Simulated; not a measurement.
# Y3Tl3Mg3, PBE: a self-consistent calculation at fixed positions

Program: an electronic-structure code (development build), plane waves with its own PAW datasets. The cell is a known structure type with other elements put in, at an estimated volume. It was generated, and needn't be a real material.

## Input

Lengths are in Å, energies in eV and positions fractional. Keys for the starting density, mixing and convergence are left out.

```yaml
crystal:
  lattice:
    - [4.071894, 7.052726, 0.0]
    - [-4.071894, 7.052726, 0.0]
    - [0.0, 0.0, 4.398772]
  atoms:
    - { symbol: "Y", position: [0.595, 0.405, 0.5] }
    - { symbol: "Y", position: [0.405, 0.0, 0.5] }
    - { symbol: "Y", position: [0.0, 0.595, 0.5] }
    - { symbol: Tl, position: [0.3333, 0.3334, 0.0] }
    - { symbol: Tl, position: [0.6667, 0.6666, 0.0] }
    - { symbol: Tl, position: [0.0, 0.0, 0.5] }
    - { symbol: Mg, position: [0.25, 0.75, 0.0] }
    - { symbol: Mg, position: [0.75, 0.0, 0.0] }
    - { symbol: Mg, position: [0.0, 0.25, 0.0] }
kpoints:
  mp_grid: { grid: [3, 3, 4], shift: [0.0, 0.0, 0.5] }
magnetization:
  spin_polarized: false
scf:
  occupations: { method: fermi_dirac, width: 0.0848 }
  lower_state_search: "off"
hamiltonian:
  pseudopotentials: { kind: paw }
  xc: pbe
basis:
  ecutwfc: 420
```

## Result

- Free energy: -51652.5260 eV per cell, -5739.1696 eV per atom (its zero depends on the PAW datasets)
- Energy extrapolated to zero smearing: -51652.4627 eV per cell
- Valence electrons: 102
- k-points at the start of the run: 8
- Spin: not polarised

Electrons near each atom are the smooth valence density's integral over a sphere (radii in Å: Y 1.40, Tl 1.40, Mg 1.40). The spheres may overlap, only waves up to 11 Å⁻¹ are summed, and the values aren't ionic charges.

| Atom | Electrons |
|---|---|
| Y 1 | 8.73 |
| Y 2 | 8.73 |
| Y 3 | 8.73 |
| Tl 4 | 11.42 |
| Tl 5 | 11.42 |
| Tl 6 | 11.44 |
| Mg 7 | 8.84 |
| Mg 8 | 8.84 |
| Mg 9 | 8.84 |

Long-wave Fourier components of the smooth valence density, as its integral over the cell times exp(-iG·r), in electrons:

| h k l | d, Å | Re | Im |
|---|---|---|---|
| 0 1 0 | 7.053 | 3.06 | 0.00 |
| 1 0 0 | 7.053 | 3.07 | 0.00 |
| 1 1 0 | 7.053 | 3.07 | 0.00 |
| 0 0 1 | 4.399 | 12.1 | 0.00 |
| 1 -1 0 | 4.072 | 10.4 | 1.72 |
| 1 2 0 | 4.072 | 10.4 | 1.72 |
| 2 1 0 | 4.072 | 10.4 | -1.72 |
| 0 1 1 | 3.732 | -5.02 | 0.00 |
| 0 1 -1 | 3.732 | -5.02 | 0.00 |
| 1 0 1 | 3.732 | -5.01 | 0.00 |
| 1 0 -1 | 3.732 | -5.01 | 0.00 |
| 1 1 1 | 3.732 | -5.01 | 0.00 |
| 1 1 -1 | 3.732 | -5.01 | 0.00 |
| 0 2 0 | 3.526 | 2.96 | 0.00 |

This state isn't known to be the ground state.
